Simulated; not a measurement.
# S4Er2Nb2, a composed functional: a self-consistent calculation at fixed positions

Program: an electronic-structure code (development build), plane waves with its own PAW datasets. The cell is a known structure type with other elements put in, at an estimated volume. It was generated, and needn't be a real material.

## Input

Lengths are in Å, energies in eV and positions fractional. Keys for the starting density, mixing and convergence are left out.

```yaml
crystal:
  lattice:
    - [1.584803, 2.744955, 0.0]
    - [-1.584803, 2.744955, 0.0]
    - [0.0, 0.0, 15.369511]
  atoms:
    - { symbol: S, position: [0.3333, 0.3334, 0.153] }
    - { symbol: S, position: [0.6666, 0.6667, 0.653] }
    - { symbol: S, position: [0.3333, 0.3334, 0.347] }
    - { symbol: S, position: [0.6667, 0.6667, 0.847] }
    - { symbol: Er, position: [0.0, 0.0, 0.0] }
    - { symbol: Er, position: [0.0, 0.0, 0.5] }
    - { symbol: Nb, position: [0.0, 0.0, 0.25] }
    - { symbol: Nb, position: [0.0, 0.0, 0.75] }
kpoints:
  mp_grid: { grid: [7, 7, 2], shift: [0.0, 0.0, 0.0] }
magnetization:
  spin_polarized: false
scf:
  occupations: { method: gaussian, width: 0.0284 }
  lower_state_search: standard
hamiltonian:
  pseudopotentials: { kind: paw }
  xc: { exchange: r2scan, correlation: pbe }
basis:
  ecutwfc: 500
```

## Result

- Free energy: -36948.9652 eV per cell, -4618.6206 eV per atom (its zero depends on the PAW datasets)
- Energy extrapolated to zero smearing: -36948.9540 eV per cell
- Valence electrons: 94
- k-points at the start of the run: 32
- Spin: not polarised

Electrons near each atom are the smooth valence density's integral over a sphere (radii in Å: S 1.32, Er 1.40, Nb 1.40). The spheres may overlap, only waves up to 11 Å⁻¹ are summed, and the values aren't ionic charges.

| Atom | Electrons |
|---|---|
| S 1 | 5.82 |
| S 2 | 5.82 |
| S 3 | 5.82 |
| S 4 | 5.82 |
| Er 5 | 20.18 |
| Er 6 | 20.18 |
| Nb 7 | 11.97 |
| Nb 8 | 11.97 |

Long-wave Fourier components of the smooth valence density, as its integral over the cell times exp(-iG·r), in electrons:

| h k l | d, Å | Re | Im |
|---|---|---|---|
| 0 0 2 | 7.685 | 10.2 | 0.00 |
| 0 0 4 | 3.842 | 39.5 | 0.00 |
| 0 1 0 | 2.745 | 35.0 | 0.00 |
| 1 0 0 | 2.745 | 35.0 | 0.00 |
| 1 1 0 | 2.745 | 35.0 | 0.00 |
| 0 1 1 | 2.702 | -6.14 | 0.00 |
| 0 1 -1 | 2.702 | 6.14 | 0.00 |
| 1 0 1 | 2.702 | -6.14 | 0.00 |
| 1 0 -1 | 2.702 | 6.14 | 0.00 |
| 1 1 1 | 2.702 | 6.14 | 0.00 |
| 1 1 -1 | 2.702 | -6.14 | 0.00 |
| 0 1 2 | 2.585 | 16.1 | 0.00 |
| 0 1 -2 | 2.585 | 16.1 | 0.00 |
| 1 0 2 | 2.585 | 16.1 | 0.00 |

This state isn't known to be the ground state.
